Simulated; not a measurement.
# Al6C6Sc2, r2SCAN: a self-consistent calculation at fixed positions

Program: an electronic-structure code (development build), plane waves with its own PAW datasets. The cell is a crystal's, with a point defect. It was generated, and needn't be a real material.

## Input

Lengths are in Å, energies in eV and positions fractional. Keys for the starting density, mixing and convergence are left out.

```yaml
crystal:
  lattice:
    - [3.401905, 0.02572, -0.060126]
    - [-1.678678, 2.938835, 0.00503]
    - [-0.300646, -0.144534, 17.059742]
  atoms:
    - { symbol: Al, position: [0.323296, 0.665378, 0.248183] }
    - { symbol: C, position: [0.697785, 0.372275, 0.7452] }
    - { symbol: C, position: [0.328198, 0.695452, 0.592412] }
    - { symbol: C, position: [0.683376, 0.369035, 0.085494] }
    - { symbol: C, position: [0.345962, 0.663756, 0.90997] }
    - { symbol: C, position: [0.644291, 0.337679, 0.413173] }
    - { symbol: Sc, position: [0.009812, 0.961066, 0.998427] }
    - { symbol: Sc, position: [0.959537, 0.946954, 0.499983] }
    - { symbol: Al, position: [0.349388, 0.683244, 0.125542] }
    - { symbol: Al, position: [0.652963, 0.300393, 0.629826] }
    - { symbol: Al, position: [0.334278, 0.628383, 0.368097] }
    - { symbol: Al, position: [0.629436, 0.298838, 0.87184] }
    - { symbol: C, position: [0.368829, 0.723803, 0.743457] }
    - { symbol: Al, position: [0.682707, 0.333182, 0.251009] }
kpoints:
  mp_grid: { grid: [6, 6, 1], shift: [0.0, 0.0, 0.0] }
magnetization:
  spin_polarized: false
scf:
  occupations: { method: gaussian, width: 0.2784 }
  lower_state_search: "off"
hamiltonian:
  pseudopotentials: { kind: paw }
  xc: r2scan
basis:
  ecutwfc: 500
```

## Result

- Free energy: -9020.5367 eV per cell, -644.3241 eV per atom (its zero depends on the PAW datasets)
- Energy extrapolated to zero smearing: -9020.4962 eV per cell
- Valence electrons: 64
- k-points at the start of the run: 20
- Spin: not polarised

Electrons near each atom are the smooth valence density's integral over a sphere (radii in Å: Al 1.40, C 1.06, Sc 1.40). The spheres may overlap, only waves up to 11 Å⁻¹ are summed, and the values aren't ionic charges.

| Atom | Electrons |
|---|---|
| Al 1 | 3.83 |
| C 2 | 3.59 |
| C 3 | 3.84 |
| C 4 | 3.84 |
| C 5 | 3.85 |
| C 6 | 3.83 |
| Sc 7 | 9.68 |
| Sc 8 | 9.63 |
| Al 9 | 2.86 |
| Al 10 | 2.85 |
| Al 11 | 2.91 |
| Al 12 | 2.59 |
| C 13 | 3.22 |
| Al 14 | 3.17 |

Long-wave Fourier components of the smooth valence density, as its integral over the cell times exp(-iG·r), in electrons:

| h k l | d, Å | Re | Im |
|---|---|---|---|
| 0 0 1 | 17.050 | -0.11 | 2.43 |
| 0 0 2 | 8.525 | 13.9 | -0.37 |
| 0 0 3 | 5.683 | 1.14 | -2.52 |
| 0 0 4 | 4.263 | 11.9 | 1.12 |
| 0 0 5 | 3.410 | -0.93 | 2.73 |
| 1 0 0 | 2.965 | 3.30 | 1.58 |
| 0 1 0 | 2.951 | 3.46 | 4.65 |
| 1 0 -1 | 2.941 | -2.15 | 0.15 |
| 1 -1 0 | 2.928 | 3.80 | -3.01 |
| 0 1 -1 | 2.916 | 3.12 | 0.38 |
| 1 0 1 | 2.902 | 2.99 | -3.35 |
| 0 1 1 | 2.900 | -3.96 | -1.15 |
| 1 -1 -1 | 2.896 | 3.01 | 1.28 |
| 1 -1 1 | 2.875 | -2.63 | -3.23 |

This state isn't known to be the ground state.
